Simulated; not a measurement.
# Nb4S4, PBEsol: a self-consistent calculation at fixed positions

Program: an electronic-structure code (development build), plane waves with its own PAW datasets. The cell is strained, with displaced atoms. It was generated, and needn't be a real material.

## Input

Lengths are in Å, energies in eV and positions fractional. Keys for the starting density, mixing and convergence are left out.

```yaml
crystal:
  lattice:
    - [5.127175, 2.905596, 0.021746]
    - [-1.705047, 2.898648, -0.044163]
    - [1.775187, 2.839917, 6.420129]
  atoms:
    - { symbol: Nb, position: [0.947644, 0.056675, 0.978778] }
    - { symbol: Nb, position: [0.486473, 0.477712, 0.043764] }
    - { symbol: Nb, position: [0.232704, 0.202588, 0.477362] }
    - { symbol: Nb, position: [0.749195, 0.751902, 0.482469] }
    - { symbol: S, position: [0.022249, 0.451129, 0.194181] }
    - { symbol: S, position: [0.531008, 0.825318, 0.262727] }
    - { symbol: S, position: [0.455807, 0.106184, 0.726076] }
    - { symbol: S, position: [0.984527, 0.613117, 0.7463] }
kpoints:
  mp_grid: { grid: [4, 6, 3], shift: [0.5, 0.5, 0.5] }
magnetization:
  spin_polarized: false
scf:
  occupations: { method: gaussian, width: 0.1612 }
  lower_state_search: "off"
hamiltonian:
  pseudopotentials: { kind: paw }
  xc: pbesol
basis:
  ecutwfc: 420
```

## Result

- Free energy: -21527.6640 eV per cell, -2690.9580 eV per atom (its zero depends on the PAW datasets)
- Energy extrapolated to zero smearing: -21527.6324 eV per cell
- Valence electrons: 76
- k-points at the start of the run: 36
- Spin: not polarised

Electrons near each atom are the smooth valence density's integral over a sphere (radii in Å: Nb 1.40, S 1.32). The spheres may overlap, only waves up to 11 Å⁻¹ are summed, and the values aren't ionic charges.

| Atom | Electrons |
|---|---|
| Nb 1 | 11.88 |
| Nb 2 | 11.61 |
| Nb 3 | 11.59 |
| Nb 4 | 11.48 |
| S 5 | 5.71 |
| S 6 | 6.05 |
| S 7 | 5.50 |
| S 8 | 5.88 |

Long-wave Fourier components of the smooth valence density, as the integral over the cell of the density times exp(-iG·r), in electrons:

| h k l | d, Å | Re | Im |
|---|---|---|---|
| 0 0 1 | 6.429 | 0.12 | -4.09 |
| 1 0 1 | 5.371 | 1.27 | 6.70 |
| 1 0 0 | 5.342 | 0.74 | 2.00 |
| 1 0 2 | 3.478 | 0.58 | 6.98 |
| 1 0 -1 | 3.454 | 0.83 | -1.54 |
| 0 1 0 | 3.273 | 0.49 | -1.49 |
| 0 1 1 | 3.232 | -2.24 | -0.22 |
| 0 0 2 | 3.215 | 16.7 | -0.74 |
| 2 0 1 | 2.946 | 20.9 | 6.81 |
| 1 -1 0 | 2.940 | 18.7 | 2.37 |
| 1 1 1 | 2.900 | 20.1 | 3.83 |
| 1 -1 1 | 2.701 | 3.48 | 2.05 |
| 2 0 2 | 2.686 | -9.00 | -3.59 |
| 0 1 -1 | 2.680 | -4.06 | -6.46 |

This state isn't known to be the ground state.
